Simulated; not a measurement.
# DyC2Ni, PBE: a self-consistent calculation at fixed positions

Program: an electronic-structure code (development build), plane waves with its own PAW datasets. The cell is strained, with displaced atoms. It was generated, and needn't be a real material.

## Input

Lengths are in Å, energies in eV and positions fractional. Keys for the starting density, mixing and convergence are left out.

```yaml
crystal:
  lattice:
    - [-3.588253, 0.009008, -0.005517]
    - [0.010367, -2.266915, 3.020271]
    - [-0.00102, 2.25515, 3.011493]
  atoms:
    - { symbol: Dy, position: [0.999167, 0.003191, 0.994499] }
    - { symbol: C, position: [0.499698, 0.14306, 0.458193] }
    - { symbol: C, position: [0.504711, 0.449323, 0.147505] }
    - { symbol: Ni, position: [0.503987, 0.611143, 0.628695] }
kpoints:
  mp_grid: { grid: [5, 5, 5], shift: [0.5, 0.0, 0.5] }
magnetization:
  spin_polarized: false
scf:
  occupations: { method: fermi_dirac }
  lower_state_search: "off"
hamiltonian:
  pseudopotentials: { kind: paw }
  xc: pbe
basis:
  ecutwfc: 420
```

## Result

- Free energy: -16944.5038 eV per cell, -4236.1260 eV per atom (its zero depends on the PAW datasets)
- Energy extrapolated to zero smearing: -16944.1195 eV per cell
- Valence electrons: 46
- k-points at the start of the run: 63
- Spin: not polarised

Electrons near each atom are the smooth valence density's integral over a sphere (radii in Å: Dy 1.40, C 1.06, Ni 1.38). The spheres may overlap, only waves up to 11 Å⁻¹ are summed, and the values aren't ionic charges.

| Atom | Electrons |
|---|---|
| Dy 1 | 17.97 |
| C 2 | 4.18 |
| C 3 | 4.19 |
| Ni 4 | 18.43 |

Long-wave Fourier components of the smooth valence density, as its integral over the cell times exp(-iG·r), in electrons:

| h k l | d, Å | Re | Im |
|---|---|---|---|
| 0 1 0 | 3.625 | 2.12 | 6.19 |
| 0 0 1 | 3.611 | 3.11 | 8.26 |
| 1 0 0 | 3.588 | -5.96 | 0.52 |
| 0 1 1 | 3.016 | 9.70 | -10.7 |
| 1 -1 0 | 2.558 | 21.5 | 5.91 |
| 1 0 1 | 2.548 | 20.2 | -6.72 |
| 1 1 0 | 2.543 | 21.0 | -6.37 |
| 1 0 -1 | 2.543 | 20.5 | 6.49 |
| 1 -1 -1 | 2.312 | 11.8 | -9.85 |
| 1 1 1 | 2.305 | 12.3 | 9.90 |
| 0 1 -1 | 2.261 | 20.1 | 0.68 |
| 1 -1 1 | 1.917 | -0.99 | 1.81 |
| 1 1 -1 | 1.909 | -1.00 | -1.24 |
| 0 2 1 | 1.840 | 14.4 | 8.48 |

This state isn't known to be the ground state.
